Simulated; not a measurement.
# Pb2Cl2F2, a composed functional: a self-consistent calculation at fixed positions

Program: an electronic-structure code (development build), plane waves with its own PAW datasets. The cell is strained, with displaced atoms. It was generated, and needn't be a real material.

## Input

Lengths are in Å, energies in eV and positions fractional. Keys for the starting density, mixing and convergence are left out.

```yaml
crystal:
  lattice:
    - [4.047822, 0.118905, -0.000251]
    - [0.118905, 4.011354, 0.018697]
    - [-0.000442, 0.032961, 7.080274]
  atoms:
    - { symbol: Pb, position: [0.026136, 0.455891, 0.219463] }
    - { symbol: Pb, position: [0.524842, 0.036722, 0.775286] }
    - { symbol: Cl, position: [0.013316, 0.434779, 0.646515] }
    - { symbol: Cl, position: [0.538462, 0.02842, 0.337828] }
    - { symbol: F, position: [0.497794, 0.483145, 0.002964] }
    - { symbol: F, position: [0.003236, 0.982971, 0.012203] }
kpoints:
  mp_grid: { grid: [5, 5, 3], shift: [0.5, 0.5, 0.5] }
magnetization:
  spin_polarized: false
scf:
  occupations: { method: fermi_dirac, width: 0.0107 }
  lower_state_search: "off"
hamiltonian:
  pseudopotentials: { kind: paw }
  xc: { exchange: pbe, correlation: pbe }
basis:
  ecutwfc: 420
```

## Result

- Free energy: -27593.0683 eV per cell, -4598.8447 eV per atom (its zero depends on the PAW datasets)
- Energy extrapolated to zero smearing: -27593.0683 eV per cell
- Valence electrons: 56
- k-points at the start of the run: 38
- Spin: not polarised

Electrons near each atom are the smooth valence density's integral over a sphere (radii in Å: Pb 1.40, Cl 1.28, F 0.96). The spheres may overlap, only waves up to 11 Å⁻¹ are summed, and the values aren't ionic charges.

| Atom | Electrons |
|---|---|
| Pb 1 | 11.82 |
| Pb 2 | 11.80 |
| Cl 3 | 6.26 |
| Cl 4 | 6.26 |
| F 5 | 6.68 |
| F 6 | 6.68 |

Long-wave Fourier components of the smooth valence density, as its integral over the cell times exp(-iG·r), in electrons:

| h k l | d, Å | Re | Im |
|---|---|---|---|
| 0 0 1 | 7.080 | 10.7 | -0.96 |
| 1 0 0 | 4.043 | 0.11 | 0.48 |
| 0 1 0 | 4.006 | 0.45 | -7.45 |
| 0 0 2 | 3.540 | -7.49 | -1.93 |
| 1 0 -1 | 3.511 | 1.39 | 9.48 |
| 1 0 1 | 3.510 | -1.67 | -10.6 |
| 0 1 1 | 3.501 | 0.25 | 10.0 |
| 0 1 -1 | 3.473 | -0.47 | -8.51 |
| 1 1 0 | 2.933 | -9.58 | 3.33 |
| 1 -1 0 | 2.765 | -8.46 | 2.95 |
| 1 1 1 | 2.716 | 9.99 | 1.25 |
| 1 1 -1 | 2.704 | 12.6 | 1.28 |
| 0 1 2 | 2.665 | -1.63 | 12.4 |
| 1 0 -2 | 2.664 | 2.15 | 9.90 |

This state isn't known to be the ground state.
